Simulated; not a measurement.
# Tm2Ru4Ge4, PBE: a self-consistent calculation at fixed positions

Program: an electronic-structure code (development build), plane waves with its own PAW datasets. The cell is strained, with displaced atoms. It was generated, and needn't be a real material.

## Input

Lengths are in Å, energies in eV and positions fractional. Keys for the starting density, mixing and convergence are left out.

```yaml
crystal:
  lattice:
    - [-2.06239, 2.040091, 4.759704]
    - [4.171763, 0.004769, 0.018106]
    - [2.071928, 6.236771, -4.80558]
  atoms:
    - { symbol: Tm, position: [0.047626, 0.052137, 0.998198] }
    - { symbol: Tm, position: [0.540799, 0.014787, 0.524647] }
    - { symbol: Ru, position: [0.10899, 0.285754, 0.620223] }
    - { symbol: Ru, position: [0.624242, 0.236522, 0.118023] }
    - { symbol: Ru, position: [0.417076, 0.752099, 0.884711] }
    - { symbol: Ru, position: [0.891674, 0.758796, 0.347365] }
    - { symbol: Ge, position: [0.065487, 0.443234, 0.303393] }
    - { symbol: Ge, position: [0.573198, 0.348611, 0.827591] }
    - { symbol: Ge, position: [0.492336, 0.673132, 0.207881] }
    - { symbol: Ge, position: [0.92724, 0.600286, 0.673548] }
kpoints:
  mp_grid: { grid: [4, 5, 3], shift: [0.0, 0.5, 0.0] }
magnetization:
  spin_polarized: false
scf:
  occupations: { method: fermi_dirac }
  lower_state_search: "off"
hamiltonian:
  pseudopotentials: { kind: paw }
  xc: pbe
basis:
  ecutwfc: 420
```

## Result

- Free energy: -66518.4012 eV per cell, -6651.8401 eV per atom (its zero depends on the PAW datasets)
- Energy extrapolated to zero smearing: -66517.9593 eV per cell
- Valence electrons: 166
- k-points at the start of the run: 31
- Spin: not polarised

Electrons near each atom are the smooth valence density's integral over a sphere (radii in Å: Tm 1.40, Ru 1.40, Ge 1.40). The spheres may overlap, only waves up to 11 Å⁻¹ are summed, and the values aren't ionic charges.

| Atom | Electrons |
|---|---|
| Tm 1 | 20.94 |
| Tm 2 | 20.95 |
| Ru 3 | 15.55 |
| Ru 4 | 15.73 |
| Ru 5 | 15.46 |
| Ru 6 | 15.94 |
| Ge 7 | 14.01 |
| Ge 8 | 13.89 |
| Ge 9 | 14.17 |
| Ge 10 | 13.77 |

Long-wave Fourier components of the smooth valence density, as its integral over the cell times exp(-iG·r), in electrons:

| h k l | d, Å | Re | Im |
|---|---|---|---|
| 0 0 1 | 7.626 | 2.17 | -0.42 |
| 1 0 0 | 5.023 | -1.55 | 7.18 |
| 1 0 -1 | 4.780 | -16.0 | -1.82 |
| 0 1 0 | 3.836 | 3.31 | -3.67 |
| 0 0 2 | 3.813 | 3.47 | -4.42 |
| 1 -1 -1 | 3.811 | 14.5 | -0.23 |
| 1 0 1 | 3.782 | -0.14 | -9.19 |
| 0 1 1 | 3.662 | 14.6 | -4.44 |
| 1 -1 0 | 3.644 | -8.03 | 4.61 |
| 1 0 -2 | 3.486 | -5.71 | -4.23 |
| 0 1 -1 | 3.232 | -4.71 | -6.55 |
| 1 -1 -2 | 3.214 | -1.66 | -4.45 |
| 0 1 2 | 2.941 | 27.7 | -17.6 |
| 1 -1 1 | 2.934 | 30.0 | -5.95 |

This state isn't known to be the ground state.
